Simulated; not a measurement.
# O6F2K6C2, a composed functional: a self-consistent calculation at fixed positions

Program: an electronic-structure code (development build), plane waves with its own PAW datasets. The cell is strained, with displaced atoms. It was generated, and needn't be a real material.

## Input

Lengths are in Å, energies in eV and positions fractional. Keys for the starting density, mixing and convergence are left out.

```yaml
crystal:
  lattice:
    - [3.825679, 2.26804, 5.702606]
    - [-3.606973, 2.10513, 5.61799]
    - [-0.031731, -4.447534, 5.689443]
  atoms:
    - { symbol: O, position: [0.924795, 0.746256, 0.577972] }
    - { symbol: O, position: [0.576046, 0.926875, 0.74709] }
    - { symbol: O, position: [0.748749, 0.579429, 0.927456] }
    - { symbol: O, position: [0.074368, 0.255317, 0.421552] }
    - { symbol: O, position: [0.427703, 0.078134, 0.250399] }
    - { symbol: O, position: [0.247629, 0.429438, 0.072539] }
    - { symbol: F, position: [0.998478, 0.004767, 0.999372] }
    - { symbol: F, position: [0.493692, 0.497877, 0.505667] }
    - { symbol: K, position: [0.323025, 0.750013, 0.178046] }
    - { symbol: K, position: [0.189521, 0.312661, 0.744813] }
    - { symbol: K, position: [0.750647, 0.182017, 0.316694] }
    - { symbol: K, position: [0.685405, 0.246488, 0.820948] }
    - { symbol: K, position: [0.816201, 0.687117, 0.249222] }
    - { symbol: K, position: [0.249082, 0.821705, 0.678036] }
    - { symbol: C, position: [0.746805, 0.746626, 0.754845] }
    - { symbol: C, position: [0.248148, 0.256229, 0.248218] }
kpoints:
  mp_grid: { grid: [3, 3, 3], shift: [0.5, 0.5, 0.5] }
magnetization:
  spin_polarized: false
scf:
  occupations: { method: fermi_dirac }
  lower_state_search: "off"
hamiltonian:
  pseudopotentials: { kind: paw }
  xc: { exchange: r2scan, correlation: pbesol }
basis:
  ecutwfc: 500
```

## Result

- Free energy: -14834.5341 eV per cell, -927.1584 eV per atom (its zero depends on the PAW datasets)
- Energy extrapolated to zero smearing: -14834.5341 eV per cell
- Valence electrons: 112
- k-points at the start of the run: 14
- Spin: not polarised

Electrons near each atom are the smooth valence density's integral over a sphere (radii in Å: O 0.95, F 0.96, K 1.40, C 1.06). The spheres may overlap, only waves up to 11 Å⁻¹ are summed, and the values aren't ionic charges.

| Atom | Electrons |
|---|---|
| O 1 | 5.86 |
| O 2 | 5.96 |
| O 3 | 6.00 |
| O 4 | 5.89 |
| O 5 | 5.92 |
| O 6 | 5.95 |
| F 7 | 6.75 |
| F 8 | 6.74 |
| K 9 | 7.84 |
| K 10 | 7.85 |
| K 11 | 7.85 |
| K 12 | 7.84 |
| K 13 | 7.84 |
| K 14 | 7.85 |
| C 15 | 5.66 |
| C 16 | 5.53 |

Long-wave Fourier components of the smooth valence density, as the integral over the cell of the density times exp(-iG·r), in electrons:

| h k l | d, Å | Re | Im |
|---|---|---|---|
| 0 0 1 | 6.197 | 0.13 | 0.17 |
| 1 0 0 | 6.187 | -0.37 | 0.00 |
| 0 1 0 | 5.913 | 0.25 | -0.24 |
| 1 1 1 | 5.669 | 0.48 | -0.25 |
| 1 1 0 | 5.204 | -2.96 | 0.52 |
| 0 1 1 | 5.176 | -2.36 | 0.50 |
| 1 0 1 | 5.154 | -2.09 | 0.55 |
| 1 0 -1 | 3.872 | 5.95 | 0.92 |
| 0 1 -1 | 3.728 | 6.42 | 0.01 |
| 1 -1 0 | 3.713 | 6.53 | 0.82 |
| 2 1 1 | 3.600 | 26.5 | 0.84 |
| 1 1 2 | 3.594 | 26.7 | -0.33 |
| 1 2 1 | 3.497 | 26.5 | -0.56 |
| 1 1 -1 | 3.248 | 0.44 | -0.51 |

This state isn't known to be the ground state.
